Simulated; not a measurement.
# ReBa2O6Ca, RPBE with spin-orbit coupling: a self-consistent calculation at fixed positions

Program: an electronic-structure code (development build), plane waves with its own PAW datasets. The cell is strained, with displaced atoms. It was generated, and needn't be a real material.

## Input

Lengths are in Å, energies in eV and positions fractional. Keys for the starting density, mixing and convergence are left out.

```yaml
crystal:
  lattice:
    - [-0.024175, 6.045336, -0.010637]
    - [5.916912, -0.024175, -0.06728]
    - [2.994152, 3.018135, -4.348503]
  atoms:
    - { symbol: Re, position: [0.037922, 0.028041, 0.937093] }
    - { symbol: Ba, position: [0.686748, 0.245241, 0.539736] }
    - { symbol: Ba, position: [0.274916, 0.713616, 0.505761] }
    - { symbol: O, position: [0.214794, 0.177133, 0.041414] }
    - { symbol: O, position: [0.219653, 0.733359, 0.974535] }
    - { symbol: O, position: [0.723453, 0.777023, 0.026741] }
    - { symbol: O, position: [0.771054, 0.262455, 0.968406] }
    - { symbol: O, position: [0.268329, 0.218411, 0.524425] }
    - { symbol: O, position: [0.742343, 0.731426, 0.455745] }
    - { symbol: Ca, position: [0.456953, 0.438609, 0.056278] }
kpoints:
  mp_grid: { grid: [4, 4, 4], shift: [0.0, 0.0, 0.0] }
magnetization:
  noncollinear: true
  spin_orbit: true
scf:
  occupations: { method: cold, width: 0.0161 }
hamiltonian:
  pseudopotentials: { kind: paw_fr }
  xc: rpbe
basis:
  ecutwfc: 420
```

## Result

- Free energy: -28079.1449 eV per cell, -2807.9145 eV per atom (its zero depends on the PAW datasets)
- Energy extrapolated to zero smearing: -28079.1450 eV per cell
- Valence electrons: 81
- k-points at the start of the run: 36
- Spin: spinor wavefunctions, with every site's spin moment under 0.01 μB

Electrons near each atom are the smooth valence density's integral over a sphere (radii in Å: Re 1.40, Ba 1.40, O 0.95, Ca 1.40). The spheres may overlap, only waves up to 11 Å⁻¹ are summed, and the values aren't ionic charges.

| Atom | Electrons |
|---|---|
| Re 1 | 14.22 |
| Ba 2 | 7.41 |
| Ba 3 | 7.41 |
| O 4 | 5.73 |
| O 5 | 5.64 |
| O 6 | 5.62 |
| O 7 | 5.63 |
| O 8 | 5.87 |
| O 9 | 5.59 |
| Ca 10 | 8.94 |

Long-wave Fourier components of the smooth valence density, as the integral over the cell of the density times exp(-iG·r), in electrons:

| h k l | d, Å | Re | Im |
|---|---|---|---|
| 1 0 1 | 4.957 | 10.4 | 2.71 |
| 1 0 0 | 4.940 | 1.34 | -4.74 |
| 0 1 1 | 4.929 | 10.1 | 2.11 |
| 0 1 0 | 4.827 | 5.53 | -4.20 |
| 0 0 1 | 4.309 | 16.0 | 2.24 |
| 1 -1 0 | 4.245 | 17.1 | -3.05 |
| 1 1 1 | 4.211 | 16.5 | 3.66 |
| 1 -1 -1 | 3.045 | 9.78 | 4.73 |
| 1 1 2 | 3.040 | 11.9 | 4.74 |
| 2 0 1 | 3.023 | 11.0 | -2.64 |
| 1 -1 1 | 3.004 | 10.2 | -3.03 |
| 1 1 0 | 2.984 | 9.95 | -1.63 |
| 0 2 1 | 2.958 | 11.5 | 4.30 |
| 0 1 2 | 2.607 | -2.42 | 4.33 |

This state isn't known to be the ground state.
